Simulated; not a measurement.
# Pt4P8, BLYP: a self-consistent calculation at fixed positions

Program: an electronic-structure code (development build), plane waves with its own PAW datasets. The cell is strained, with displaced atoms. It was generated, and needn't be a real material.

## Input

Lengths are in Å, energies in eV and positions fractional. Keys for the starting density, mixing and convergence are left out.

```yaml
crystal:
  lattice:
    - [5.865729, 0.006776, 0.030881]
    - [0.006776, 5.765386, 0.027891]
    - [0.030881, 0.027891, 5.866257]
  atoms:
    - { symbol: Pt, position: [0.993519, 0.023448, 0.942629] }
    - { symbol: Pt, position: [0.482333, 0.973897, 0.500416] }
    - { symbol: Pt, position: [0.528736, 0.498433, 0.023748] }
    - { symbol: Pt, position: [0.002801, 0.532676, 0.532351] }
    - { symbol: P, position: [0.41331, 0.387645, 0.42479] }
    - { symbol: P, position: [0.117631, 0.598463, 0.892812] }
    - { symbol: P, position: [0.817522, 0.190736, 0.634428] }
    - { symbol: P, position: [0.585066, 0.902963, 0.094187] }
    - { symbol: P, position: [0.621253, 0.59946, 0.638597] }
    - { symbol: P, position: [0.863373, 0.361312, 0.123406] }
    - { symbol: P, position: [0.119478, 0.904458, 0.374061] }
    - { symbol: P, position: [0.381229, 0.084583, 0.899659] }
kpoints:
  mp_grid: { grid: [3, 3, 3], shift: [0.0, 0.0, 0.5] }
magnetization:
  spin_polarized: false
scf:
  occupations: { method: fermi_dirac }
  lower_state_search: "off"
hamiltonian:
  pseudopotentials: { kind: paw }
  xc: blyp
basis:
  ecutwfc: 420
```

## Result

- Free energy: -56275.9828 eV per cell, -4689.6652 eV per atom (its zero depends on the PAW datasets)
- Energy extrapolated to zero smearing: -56275.9445 eV per cell
- Valence electrons: 112
- k-points at the start of the run: 14
- Spin: not polarised

Electrons near each atom are the smooth valence density's integral over a sphere (radii in Å: Pt 1.40, P 1.39). The spheres may overlap, only waves up to 11 Å⁻¹ are summed, and the values aren't ionic charges.

| Atom | Electrons |
|---|---|
| Pt 1 | 17.28 |
| Pt 2 | 17.29 |
| Pt 3 | 17.33 |
| Pt 4 | 17.34 |
| P 5 | 4.75 |
| P 6 | 4.70 |
| P 7 | 4.85 |
| P 8 | 5.04 |
| P 9 | 5.06 |
| P 10 | 4.91 |
| P 11 | 4.56 |
| P 12 | 5.11 |

Long-wave Fourier components of the smooth valence density, as its integral over the cell times exp(-iG·r), in electrons:

| h k l | d, Å | Re | Im |
|---|---|---|---|
| 0 0 1 | 5.866 | 0.01 | 7.50 |
| 1 0 0 | 5.865 | -2.00 | 2.60 |
| 0 1 0 | 5.765 | -0.62 | 1.24 |
| 1 0 1 | 4.170 | -0.44 | 12.7 |
| 0 1 1 | 4.131 | 0.98 | -3.38 |
| 1 0 -1 | 4.126 | 0.77 | -4.50 |
| 1 1 0 | 4.116 | 1.87 | -5.99 |
| 1 -1 0 | 4.107 | -3.60 | -3.17 |
| 0 1 -1 | 4.092 | 0.27 | -8.21 |
| 1 1 1 | 3.392 | 37.6 | -3.55 |
| 1 -1 1 | 3.365 | 37.6 | 2.01 |
| 1 -1 -1 | 3.364 | 39.7 | 3.01 |
| 1 1 -1 | 3.347 | 38.5 | -2.66 |
| 0 0 2 | 2.933 | 40.6 | -0.69 |

This state isn't known to be the ground state.
